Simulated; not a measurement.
# Gd3Pb7Ag2, PBE: a self-consistent calculation at fixed positions

Program: an electronic-structure code (development build), plane waves with its own PAW datasets. The cell is a known structure type with other elements put in, then strained and with its atoms displaced. It was generated, and needn't be a real material.

## Input

Lengths are in Å, energies in eV and positions fractional. Keys for the starting density, mixing and convergence are left out.

```yaml
crystal:
  lattice:
    - [3.263753, 5.704386, -0.017294]
    - [-3.204007, 5.669892, 0.20219]
    - [-0.36664, -3.622787, 9.881305]
  atoms:
    - { symbol: Gd, position: [0.980686, 0.982034, 0.976739] }
    - { symbol: Gd, position: [0.186493, 0.116342, 0.46053] }
    - { symbol: Gd, position: [0.935079, 0.846657, 0.567201] }
    - { symbol: Pb, position: [0.561739, 0.085897, 0.217051] }
    - { symbol: Pb, position: [0.516295, 0.557926, 0.276567] }
    - { symbol: Pb, position: [0.051639, 0.608272, 0.272453] }
    - { symbol: Pb, position: [0.414615, 0.885115, 0.743221] }
    - { symbol: Pb, position: [0.910182, 0.420063, 0.745187] }
    - { symbol: Pb, position: [0.398362, 0.365415, 0.734109] }
    - { symbol: Pb, position: [0.543777, 0.458291, 0.474455] }
    - { symbol: Ag, position: [0.238115, 0.402704, 0.990133] }
    - { symbol: Ag, position: [0.68814, 0.643208, 0.992307] }
kpoints:
  mp_grid: { grid: [3, 3, 2], shift: [0.0, 0.5, 0.0] }
magnetization:
  spin_polarized: false
scf:
  occupations: { method: fermi_dirac }
  lower_state_search: "off"
hamiltonian:
  pseudopotentials: { kind: paw }
  xc: pbe
basis:
  ecutwfc: 420
```

## Result

- Free energy: -126498.2626 eV per cell, -10541.5219 eV per atom (its zero depends on the PAW datasets)
- Energy extrapolated to zero smearing: -126496.8576 eV per cell
- Valence electrons: 190
- k-points at the start of the run: 10
- Spin: not polarised

Electrons near each atom are the smooth valence density's integral over a sphere (radii in Å: Gd 1.40, Pb 1.40, Ag 1.40). The spheres may overlap, only waves up to 11 Å⁻¹ are summed, and the values aren't ionic charges.

| Atom | Electrons |
|---|---|
| Gd 1 | 15.70 |
| Gd 2 | 15.82 |
| Gd 3 | 15.82 |
| Pb 4 | 12.07 |
| Pb 5 | 12.47 |
| Pb 6 | 12.11 |
| Pb 7 | 12.10 |
| Pb 8 | 12.11 |
| Pb 9 | 12.08 |
| Pb 10 | 12.47 |
| Ag 11 | 18.01 |
| Ag 12 | 17.94 |

Long-wave Fourier components of the smooth valence density, as its integral over the cell times exp(-iG·r), in electrons:

| h k l | d, Å | Re | Im |
|---|---|---|---|
| 0 0 1 | 9.921 | 4.81 | 5.68 |
| 0 1 0 | 5.566 | -19.5 | 3.43 |
| 1 1 -1 | 5.549 | -28.6 | 6.85 |
| 1 0 0 | 5.501 | -2.29 | -8.84 |
| 1 1 0 | 5.371 | -5.65 | 6.22 |
| 1 0 -1 | 5.355 | -1.65 | -1.88 |
| 0 1 -1 | 5.102 | -14.9 | 0.32 |
| 0 0 2 | 4.961 | 15.3 | 5.64 |
| 0 1 1 | 4.640 | -7.95 | 7.90 |
| 1 1 -2 | 4.445 | -5.72 | -9.11 |
| 1 0 1 | 4.405 | 3.67 | 15.3 |
| 1 0 -2 | 4.188 | 18.4 | 1.34 |
| 1 1 1 | 4.182 | -3.27 | -0.29 |
| 0 1 -2 | 3.926 | 4.39 | 12.0 |

This state isn't known to be the ground state.
